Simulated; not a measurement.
# Bi2Cu4O6, PBE: a self-consistent calculation at fixed positions

Program: an electronic-structure code (development build), plane waves with its own PAW datasets. The cell is a known structure type with other elements put in, then strained and with its atoms displaced. It was generated, and needn't be a real material.

## Input

Lengths are in Å, energies in eV and positions fractional. Keys for the starting density, mixing and convergence are left out.

```yaml
crystal:
  lattice:
    - [9.937351, -0.022063, 0.003058]
    - [-0.009206, 4.13251, 0.013077]
    - [0.001077, 0.011041, 3.491157]
  atoms:
    - { symbol: Bi, position: [0.248843, 0.247862, 0.34276] }
    - { symbol: Bi, position: [0.74313, 0.749865, 0.664345] }
    - { symbol: Cu, position: [0.084683, 0.752262, 0.847007], spin: 1.0 }
    - { symbol: Cu, position: [0.417526, 0.748034, 0.84542], spin: -1.0 }
    - { symbol: Cu, position: [0.584541, 0.257091, 0.134571], spin: 1.0 }
    - { symbol: Cu, position: [0.913974, 0.249584, 0.149418], spin: -1.0 }
    - { symbol: O, position: [0.075973, 0.238541, 0.860076] }
    - { symbol: O, position: [0.424614, 0.252529, 0.875383] }
    - { symbol: O, position: [0.577243, 0.742583, 0.117731] }
    - { symbol: O, position: [0.921681, 0.745245, 0.118038] }
    - { symbol: O, position: [0.245393, 0.752549, 0.599266] }
    - { symbol: O, position: [0.746823, 0.24825, 0.405819] }
kpoints:
  mp_grid: { grid: [2, 4, 5], shift: [0.0, 0.5, 0.5] }
magnetization:
  spin_polarized: true
scf:
  occupations: { method: fermi_dirac }
hamiltonian:
  pseudopotentials: { kind: paw }
  xc: pbe
basis:
  ecutwfc: 420
```

## Result

- Free energy: -54690.0302 eV per cell, -4557.5025 eV per atom (its zero depends on the PAW datasets)
- Energy extrapolated to zero smearing: -54689.9635 eV per cell
- Valence electrons: 142
- k-points at the start of the run: 20
- Spin: collinear
- Total spin moment of the cell: about 0.0 μB

Electrons near each atom are the smooth valence density's integral over a sphere (radii in Å: Bi 1.40, Cu 1.40, O 0.95). The spheres may overlap, only waves up to 11 Å⁻¹ are summed, and the values aren't ionic charges. The spin moments are the program's own, from other spheres that don't overlap.

| Atom | Electrons | Spin moment, μB |
|---|---|---|
| Bi 1 | 12.81 | 0.00 |
| Bi 2 | 12.83 | 0.00 |
| Cu 3 | 19.33 | -0.10 |
| Cu 4 | 19.17 | 0.11 |
| Cu 5 | 19.33 | -0.14 |
| Cu 6 | 19.10 | 0.13 |
| O 7 | 5.66 | -0.02 |
| O 8 | 5.68 | 0.02 |
| O 9 | 5.69 | -0.03 |
| O 10 | 5.66 | 0.03 |
| O 11 | 5.76 | 0.00 |
| O 12 | 5.74 | 0.00 |

Long-wave Fourier components of the smooth valence density, as its integral over the cell times exp(-iG·r), in electrons:

| h k l | d, Å | Re | Im |
|---|---|---|---|
| 1 0 0 | 9.937 | -0.68 | 0.47 |
| 2 0 0 | 4.969 | 12.0 | -1.71 |
| 0 1 0 | 4.132 | -0.49 | 0.02 |
| 1 -1 0 | 3.822 | -12.0 | -0.55 |
| 1 1 0 | 3.810 | 15.0 | -1.10 |
| 0 0 1 | 3.491 | 33.0 | 2.34 |
| 3 0 0 | 3.312 | -0.40 | 0.09 |
| 1 0 1 | 3.294 | 20.3 | 0.80 |
| 1 0 -1 | 3.293 | -22.6 | 2.49 |
| 2 -1 0 | 3.184 | -1.53 | -0.40 |
| 2 1 0 | 3.170 | 0.40 | 0.39 |
| 2 0 1 | 2.857 | 40.1 | 1.19 |
| 2 0 -1 | 2.856 | 36.7 | -1.28 |
| 0 1 1 | 2.675 | -49.3 | 0.03 |

This state isn't known to be the ground state.
